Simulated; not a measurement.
# Er2Ir4, PBE: a self-consistent calculation at fixed positions

Program: an electronic-structure code (development build), plane waves with its own PAW datasets. The cell is a known structure type with other elements put in, then strained and with its atoms displaced. It was generated, and needn't be a real material.

## Input

Lengths are in Å, energies in eV and positions fractional. Keys for the starting density, mixing and convergence are left out.

```yaml
crystal:
  lattice:
    - [0.001908, 3.674672, 3.578995]
    - [3.600016, -0.025676, 3.606578]
    - [3.642116, 3.744355, -0.067776]
  atoms:
    - { symbol: Er, position: [0.999441, 0.009076, 0.010139] }
    - { symbol: Er, position: [0.246463, 0.225662, 0.270841] }
    - { symbol: Ir, position: [0.633853, 0.630178, 0.61122] }
    - { symbol: Ir, position: [0.123752, 0.631032, 0.621795] }
    - { symbol: Ir, position: [0.638842, 0.612956, 0.130526] }
    - { symbol: Ir, position: [0.652887, 0.116475, 0.625289] }
kpoints:
  mp_grid: { grid: [4, 4, 4], shift: [0.5, 0.0, 0.5] }
magnetization:
  spin_polarized: false
scf:
  occupations: { method: fermi_dirac }
  lower_state_search: "off"
hamiltonian:
  pseudopotentials: { kind: paw }
  xc: pbe
basis:
  ecutwfc: 420
```

## Result

- Free energy: -71916.5575 eV per cell, -11986.0929 eV per atom (its zero depends on the PAW datasets)
- Energy extrapolated to zero smearing: -71916.0038 eV per cell
- Valence electrons: 112
- k-points at the start of the run: 32
- Spin: not polarised

Electrons near each atom are the smooth valence density's integral over a sphere (radii in Å: Er 1.40, Ir 1.40). The spheres may overlap, only waves up to 11 Å⁻¹ are summed, and the values aren't ionic charges.

| Atom | Electrons |
|---|---|
| Er 1 | 20.25 |
| Er 2 | 20.27 |
| Ir 3 | 16.41 |
| Ir 4 | 16.43 |
| Ir 5 | 16.36 |
| Ir 6 | 16.42 |

Long-wave Fourier components of the smooth valence density, as its integral over the cell times exp(-iG·r), in electrons:

| h k l | d, Å | Re | Im |
|---|---|---|---|
| 0 0 1 | 4.290 | -4.32 | -1.55 |
| 0 1 0 | 4.224 | 2.39 | 0.33 |
| 1 1 1 | 4.185 | -3.09 | -1.04 |
| 1 0 0 | 4.184 | 2.84 | 3.50 |
| 1 0 1 | 3.721 | -0.55 | 0.90 |
| 1 1 0 | 3.626 | 0.84 | -3.77 |
| 0 1 1 | 3.620 | -0.78 | -2.31 |
| 0 1 -1 | 2.631 | 25.8 | 0.84 |
| 1 1 2 | 2.610 | 25.9 | -4.53 |
| 1 -1 0 | 2.579 | 25.9 | -0.93 |
| 1 0 -1 | 2.576 | 25.5 | 0.77 |
| 2 1 1 | 2.564 | 25.2 | -3.68 |
| 1 2 1 | 2.548 | 25.2 | 1.00 |
| 1 0 2 | 2.259 | 25.3 | 18.3 |

This state isn't known to be the ground state.
